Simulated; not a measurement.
# P4Co8, PBE: a self-consistent calculation at fixed positions

Program: an electronic-structure code (development build), plane waves with its own PAW datasets. The cell is disordered. It was generated, and needn't be a real material.

## Input

Lengths are in Å, energies in eV and positions fractional. Keys for the starting density, mixing and convergence are left out.

```yaml
crystal:
  lattice:
    - [4.753855, -0.851668, -0.357598]
    - [-0.744695, 5.128626, -1.055528]
    - [0.226641, -0.701085, 5.962651]
  atoms:
    - { symbol: P, position: [0.017805, 0.506095, 0.87928] }
    - { symbol: P, position: [0.3412, 0.271228, 0.84961] }
    - { symbol: P, position: [0.284739, 0.02858, 0.425059] }
    - { symbol: P, position: [0.941066, 0.900913, 0.98451] }
    - { symbol: Co, position: [0.655028, 0.415602, 0.610909] }
    - { symbol: Co, position: [0.52729, 0.225054, 0.174777] }
    - { symbol: Co, position: [0.204092, 0.800866, 0.685576] }
    - { symbol: Co, position: [0.703532, 0.067914, 0.764756] }
    - { symbol: Co, position: [0.524261, 0.681203, 0.411484] }
    - { symbol: Co, position: [0.848472, 0.078691, 0.370984] }
    - { symbol: Co, position: [0.105586, 0.364499, 0.17112] }
    - { symbol: Co, position: [0.476747, 0.74006, 0.04118] }
kpoints:
  mp_grid: { grid: [4, 4, 3], shift: [0.5, 0.5, 0.5] }
magnetization:
  spin_polarized: false
scf:
  occupations: { method: gaussian, width: 0.0115 }
  lower_state_search: "off"
hamiltonian:
  pseudopotentials: { kind: paw }
  xc: pbe
basis:
  ecutwfc: 420
```

## Result

- Free energy: -44029.7520 eV per cell, -3669.1460 eV per atom (its zero depends on the PAW datasets)
- Energy extrapolated to zero smearing: -44029.7514 eV per cell
- Valence electrons: 156
- k-points at the start of the run: 24
- Spin: not polarised

Electrons near each atom are the smooth valence density's integral over a sphere (radii in Å: P 1.39, Co 1.39). The spheres may overlap, only waves up to 11 Å⁻¹ are summed, and the values aren't ionic charges.

| Atom | Electrons |
|---|---|
| P 1 | 5.66 |
| P 2 | 5.47 |
| P 3 | 5.08 |
| P 4 | 5.37 |
| Co 5 | 17.36 |
| Co 6 | 17.25 |
| Co 7 | 17.36 |
| Co 8 | 17.33 |
| Co 9 | 17.07 |
| Co 10 | 17.23 |
| Co 11 | 17.36 |
| Co 12 | 17.33 |

Long-wave Fourier components of the smooth valence density, as its integral over the cell times exp(-iG·r), in electrons:

| h k l | d, Å | Re | Im |
|---|---|---|---|
| 0 0 1 | 5.658 | -5.71 | -6.94 |
| 0 1 0 | 4.761 | 6.01 | -5.96 |
| 1 0 0 | 4.595 | -28.2 | 12.8 |
| 0 1 -1 | 4.454 | 15.2 | -10.4 |
| 1 -1 0 | 3.995 | -14.7 | 24.8 |
| 1 0 -1 | 3.797 | 4.06 | -18.5 |
| 1 -1 1 | 3.577 | 18.9 | -8.38 |
| 1 0 1 | 3.374 | -4.83 | -11.8 |
| 0 1 1 | 3.158 | -16.2 | 2.96 |
| 1 -1 -1 | 3.020 | -29.5 | 26.8 |
| 1 1 -1 | 2.919 | -21.0 | -10.6 |
| 0 1 -2 | 2.897 | -2.66 | 3.92 |
| 1 1 0 | 2.883 | 27.7 | -0.70 |
| 0 0 2 | 2.829 | -14.7 | -17.2 |

This state isn't known to be the ground state.
